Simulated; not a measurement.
# Ga2, a composed functional: a self-consistent calculation at fixed positions

Program: an electronic-structure code (development build), plane waves with its own PAW datasets. The cell is a known structure type with other elements put in, at an estimated volume. It was generated, and needn't be a real material.

## Input

Lengths are in Å, energies in eV and positions fractional. Keys for the starting density, mixing and convergence are left out.

```yaml
crystal:
  lattice:
    - [0.0, 2.88564, 2.88564]
    - [2.88564, 0.0, 2.88564]
    - [2.88564, 2.88564, 0.0]
  atoms:
    - { symbol: Ga, position: [0.125, 0.125, 0.125] }
    - { symbol: Ga, position: [0.875, 0.875, 0.875] }
kpoints:
  mp_grid: { grid: [5, 5, 5], shift: [0.0, 0.0, 0.0] }
magnetization:
  spin_polarized: false
scf:
  occupations: { method: gaussian, width: 0.0229 }
  lower_state_search: "off"
hamiltonian:
  pseudopotentials: { kind: paw }
  xc: { exchange: r2scan, correlation: pbe }
basis:
  ecutwfc: 500
```

## Result

- Free energy: -7578.5314 eV per cell, -3789.2657 eV per atom (its zero depends on the PAW datasets)
- Energy extrapolated to zero smearing: -7578.5299 eV per cell
- Valence electrons: 26
- k-points at the start of the run: 10
- Spin: not polarised

Electrons near each atom are the smooth valence density's integral over a sphere (radii in Å: Ga 1.40). The spheres may overlap, only waves up to 11 Å⁻¹ are summed, and the values aren't ionic charges.

| Atom | Electrons |
|---|---|
| Ga 1 | 11.97 |
| Ga 2 | 11.97 |

Long-wave Fourier components of the smooth valence density, as its integral over the cell times exp(-iG·r), in electrons:

| h k l | d, Å | Re | Im |
|---|---|---|---|
| 0 0 1 | 3.332 | 13.5 | 0.00 |
| 0 1 0 | 3.332 | 13.5 | 0.00 |
| 1 0 0 | 3.332 | 13.5 | 0.00 |
| 1 1 1 | 3.332 | -13.5 | 0.00 |
| 0 1 -1 | 2.041 | 14.1 | 0.00 |
| 1 0 -1 | 2.041 | 14.1 | 0.00 |
| 1 1 2 | 2.041 | -14.1 | 0.00 |
| 1 2 1 | 2.041 | -14.1 | 0.00 |
| 1 -1 0 | 2.041 | 14.1 | 0.00 |
| 2 1 1 | 2.041 | -14.1 | 0.00 |
| 0 1 2 | 1.740 | -8.71 | 0.00 |
| 0 2 1 | 1.740 | -8.71 | 0.00 |
| 1 0 2 | 1.740 | -8.71 | 0.00 |
| 1 1 -1 | 1.740 | 8.71 | 0.00 |

This state isn't known to be the ground state.
